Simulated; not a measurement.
# F6TlCs3, a composed functional: a self-consistent calculation at fixed positions

Program: an electronic-structure code (development build), plane waves with its own PAW datasets. The cell matches entry 1529658 of the Crystallography Open Database, at 1.004 times its volume per atom.

## Input

Lengths are in Å, energies in eV and positions fractional. Keys for the starting density, mixing and convergence are left out.

```yaml
crystal:
  lattice:
    - [0.0, 6.799084, 0.0]
    - [6.799084, 0.0, 0.0]
    - [3.399542, 3.399542, -4.826448]
  atoms:
    - { symbol: F, position: [0.0, 0.29, 0.0] }
    - { symbol: F, position: [0.29, 0.0, 0.0] }
    - { symbol: F, position: [0.0, 0.71, 0.0] }
    - { symbol: F, position: [0.71, 0.0, 0.0] }
    - { symbol: Tl, position: [0.0, 0.0, 0.0] }
    - { symbol: F, position: [0.21, 0.21, 0.58] }
    - { symbol: F, position: [0.79, 0.79, 0.42] }
    - { symbol: Cs, position: [0.5, 0.5, 0.0] }
    - { symbol: Cs, position: [0.75, 0.25, 0.5] }
    - { symbol: Cs, position: [0.25, 0.75, 0.5] }
kpoints:
  mp_grid: { grid: [3, 3, 4], shift: [0.0, 0.0, 0.0] }
magnetization:
  spin_polarized: false
scf:
  occupations: { method: fermi_dirac, width: 0.0513 }
  lower_state_search: "off"
hamiltonian:
  pseudopotentials: { kind: paw }
  xc: { exchange: { b88: 0.67, slater: 0.33 }, correlation: lda }
basis:
  ecutwfc: 420
```

## Result

- Free energy: -33330.2133 eV per cell, -3333.0213 eV per atom (its zero depends on the PAW datasets)
- Energy extrapolated to zero smearing: -33330.2133 eV per cell
- Valence electrons: 82
- k-points at the start of the run: 14
- Spin: not polarised

Electrons near each atom are the smooth valence density's integral over a sphere (radii in Å: F 0.96, Tl 1.40, Cs 1.40). The spheres may overlap, only waves up to 11 Å⁻¹ are summed, and the values aren't ionic charges.

| Atom | Electrons |
|---|---|
| F 1 | 6.77 |
| F 2 | 6.77 |
| F 3 | 6.77 |
| F 4 | 6.77 |
| Tl 5 | 12.14 |
| F 6 | 6.74 |
| F 7 | 6.74 |
| Cs 8 | 6.70 |
| Cs 9 | 6.72 |
| Cs 10 | 6.72 |

Long-wave Fourier components of the smooth valence density, as its integral over the cell times exp(-iG·r), in electrons:

| h k l | d, Å | Re | Im |
|---|---|---|---|
| 0 1 0 | 5.559 | 17.5 | 0.00 |
| 0 1 1 | 5.559 | 17.5 | 0.00 |
| 1 0 0 | 5.559 | 17.5 | 0.00 |
| 1 0 1 | 5.559 | 17.5 | 0.00 |
| 0 0 1 | 4.826 | 18.7 | 0.00 |
| 1 1 1 | 4.808 | 10.5 | 0.00 |
| 1 -1 0 | 4.808 | 10.5 | 0.00 |
| 1 1 0 | 3.406 | 2.80 | 0.00 |
| 1 1 2 | 3.406 | 2.80 | 0.00 |
| 1 -1 1 | 3.406 | 2.80 | 0.00 |
| 1 -1 -1 | 3.406 | 2.80 | 0.00 |
| 0 2 1 | 3.400 | 32.4 | 0.00 |
| 2 0 1 | 3.400 | 32.4 | 0.00 |
| 0 1 2 | 2.908 | 4.59 | 0.00 |

This state isn't known to be the ground state.
